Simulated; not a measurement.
# O6Ba2YOs, PBE: a self-consistent calculation at fixed positions

Program: an electronic-structure code (development build), plane waves with its own PAW datasets. The cell is a known structure type with other elements put in, at an estimated volume. It was generated, and needn't be a real material.

## Input

Lengths are in Å, energies in eV and positions fractional. Keys for the starting density, mixing and convergence are left out.

```yaml
crystal:
  lattice:
    - [0.0, 4.119947, 4.119947]
    - [4.119947, 0.0, 4.119947]
    - [4.119947, 4.119947, 0.0]
  atoms:
    - { symbol: O, position: [0.7343, 0.2657, 0.2657] }
    - { symbol: O, position: [0.2657, 0.7343, 0.2657] }
    - { symbol: O, position: [0.2657, 0.7343, 0.7343] }
    - { symbol: O, position: [0.7343, 0.2657, 0.7343] }
    - { symbol: O, position: [0.2657, 0.2657, 0.7343] }
    - { symbol: O, position: [0.7343, 0.7343, 0.2657] }
    - { symbol: Ba, position: [0.25, 0.25, 0.25] }
    - { symbol: Ba, position: [0.75, 0.75, 0.75] }
    - { symbol: "Y", position: [0.0, 0.0, 0.0] }
    - { symbol: Os, position: [0.5, 0.5, 0.5] }
kpoints:
  mp_grid: { grid: [4, 4, 4], shift: [0.0, 0.0, 0.0] }
magnetization:
  spin_polarized: false
scf:
  occupations: { method: fermi_dirac }
  lower_state_search: "off"
hamiltonian:
  pseudopotentials: { kind: paw }
  xc: pbe
basis:
  ecutwfc: 420
```

## Result

- Free energy: -30546.5259 eV per cell, -3054.6526 eV per atom (its zero depends on the PAW datasets)
- Energy extrapolated to zero smearing: -30546.4242 eV per cell
- Valence electrons: 83
- k-points at the start of the run: 8
- Spin: not polarised

Electrons near each atom are the smooth valence density's integral over a sphere (radii in Å: O 0.95, Ba 1.40, Y 1.40, Os 1.40). The spheres may overlap, only waves up to 11 Å⁻¹ are summed, and the values aren't ionic charges.

| Atom | Electrons |
|---|---|
| O 1 | 5.74 |
| O 2 | 5.74 |
| O 3 | 5.74 |
| O 4 | 5.74 |
| O 5 | 5.74 |
| O 6 | 5.74 |
| Ba 7 | 7.40 |
| Ba 8 | 7.40 |
| Y 9 | 9.35 |
| Os 10 | 15.85 |

Long-wave Fourier components of the smooth valence density, as its integral over the cell times exp(-iG·r), in electrons:

| h k l | d, Å | Re | Im |
|---|---|---|---|
| 0 0 1 | 4.757 | -7.65 | 0.00 |
| 0 1 0 | 4.757 | -7.65 | 0.00 |
| 1 0 0 | 4.757 | -7.65 | 0.00 |
| 1 1 1 | 4.757 | -7.65 | 0.00 |
| 0 1 1 | 4.120 | 18.3 | 0.00 |
| 1 0 1 | 4.120 | 18.3 | 0.00 |
| 1 1 0 | 4.120 | 18.3 | 0.00 |
| 0 1 -1 | 2.913 | 11.7 | 0.00 |
| 1 0 -1 | 2.913 | 11.7 | 0.00 |
| 1 1 2 | 2.913 | 11.7 | 0.00 |
| 1 2 1 | 2.913 | 11.7 | 0.00 |
| 1 -1 0 | 2.913 | 11.7 | 0.00 |
| 2 1 1 | 2.913 | 11.7 | 0.00 |
| 0 1 2 | 2.484 | -2.26 | 0.00 |

This state isn't known to be the ground state.
